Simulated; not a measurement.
# Ga2V8Se16, a composed functional: a self-consistent calculation at fixed positions

Program: an electronic-structure code (development build), plane waves with its own PAW datasets. The cell is strained, with displaced atoms. It was generated, and needn't be a real material.

## Input

Lengths are in Å, energies in eV and positions fractional. Keys for the starting density, mixing and convergence are left out.

```yaml
crystal:
  lattice:
    - [-4.926883, 0.069762, 4.862351]
    - [5.026813, -0.057726, 4.962281]
    - [-0.127488, 10.055061, 0.012036]
  atoms:
    - { symbol: Ga, position: [0.994319, 0.999124, 0.002506] }
    - { symbol: Ga, position: [0.502752, 0.504919, 0.49587] }
    - { symbol: V, position: [0.996702, 0.203034, 0.606019] }
    - { symbol: V, position: [0.505022, 0.714368, 0.106777] }
    - { symbol: V, position: [0.287518, 0.5014, 0.896326] }
    - { symbol: V, position: [0.794329, 0.997489, 0.395267] }
    - { symbol: V, position: [0.213234, 0.997964, 0.38509] }
    - { symbol: V, position: [0.709931, 0.506844, 0.897174] }
    - { symbol: V, position: [0.991681, 0.797099, 0.598723] }
    - { symbol: V, position: [0.497675, 0.297682, 0.105745] }
    - { symbol: Se, position: [0.000158, 0.736167, 0.365671] }
    - { symbol: Se, position: [0.503048, 0.233253, 0.86532] }
    - { symbol: Se, position: [0.268396, 0.996596, 0.627864] }
    - { symbol: Se, position: [0.766597, 0.498049, 0.140033] }
    - { symbol: Se, position: [0.246482, 0.507464, 0.134409] }
    - { symbol: Se, position: [0.735542, 0.007038, 0.638231] }
    - { symbol: Se, position: [0.994822, 0.273355, 0.367298] }
    - { symbol: Se, position: [0.506947, 0.755405, 0.873362] }
    - { symbol: Se, position: [0.006806, 0.717989, 0.861936] }
    - { symbol: Se, position: [0.506144, 0.231201, 0.363213] }
    - { symbol: Se, position: [0.27015, 0.010792, 0.125498] }
    - { symbol: Se, position: [0.776189, 0.499358, 0.636899] }
    - { symbol: Se, position: [0.221166, 0.496353, 0.63446] }
    - { symbol: Se, position: [0.72117, 0.99977, 0.130824] }
    - { symbol: Se, position: [0.995359, 0.28291, 0.863804] }
    - { symbol: Se, position: [0.500025, 0.777206, 0.362587] }
kpoints:
  mp_grid: { grid: [3, 3, 2], shift: [0.0, 0.0, 0.0] }
magnetization:
  spin_polarized: false
scf:
  occupations: { method: fermi_dirac, width: 0.0111 }
  lower_state_search: "off"
hamiltonian:
  pseudopotentials: { kind: paw }
  xc: { exchange: slater, correlation: lyp }
basis:
  ecutwfc: 420
```

## Result

- Free energy: -115579.7609 eV per cell, -4445.3754 eV per atom (its zero depends on the PAW datasets)
- Energy extrapolated to zero smearing: -115579.7573 eV per cell
- Valence electrons: 386
- k-points at the start of the run: 10
- Spin: not polarised

Electrons near each atom are the smooth valence density's integral over a sphere (radii in Å: Ga 1.40, V 1.40, Se 1.40). The spheres may overlap, only waves up to 11 Å⁻¹ are summed, and the values aren't ionic charges.

| Atom | Electrons |
|---|---|
| Ga 1 | 12.39 |
| Ga 2 | 12.35 |
| V 3 | 12.51 |
| V 4 | 12.57 |
| V 5 | 12.50 |
| V 6 | 12.44 |
| V 7 | 12.40 |
| V 8 | 12.53 |
| V 9 | 12.48 |
| V 10 | 12.53 |
| Se 11 | 15.26 |
| Se 12 | 15.14 |
| Se 13 | 15.15 |
| Se 14 | 15.17 |
| Se 15 | 15.29 |
| Se 16 | 15.26 |
| Se 17 | 15.12 |
| Se 18 | 15.29 |
| Se 19 | 15.16 |
| Se 20 | 15.15 |
| Se 21 | 15.17 |
| Se 22 | 15.13 |
| Se 23 | 15.12 |
| Se 24 | 15.21 |
| Se 25 | 15.14 |
| Se 26 | 15.17 |

Long-wave Fourier components of the smooth valence density, as its integral over the cell times exp(-iG·r), in electrons:

| h k l | d, Å | Re | Im |
|---|---|---|---|
| 0 0 1 | 10.053 | 1.15 | -1.72 |
| 0 1 0 | 7.062 | -2.37 | 0.48 |
| 1 0 0 | 6.921 | -0.38 | 3.13 |
| 0 1 -1 | 5.823 | -25.6 | 23.6 |
| 1 0 1 | 5.754 | -27.0 | 24.2 |
| 0 1 1 | 5.736 | -23.2 | -22.5 |
| 1 0 -1 | 5.649 | -25.0 | -25.8 |
| 0 0 2 | 5.026 | 18.5 | 0.40 |
| 1 -1 0 | 4.975 | 16.0 | 0.72 |
| 1 1 0 | 4.912 | 17.7 | 0.02 |
| 1 -1 1 | 4.505 | -0.15 | -0.76 |
| 1 1 1 | 4.418 | -2.20 | -1.84 |
| 1 -1 -1 | 4.414 | 2.63 | 3.47 |
| 1 1 -1 | 4.408 | 0.16 | 1.53 |

This state isn't known to be the ground state.
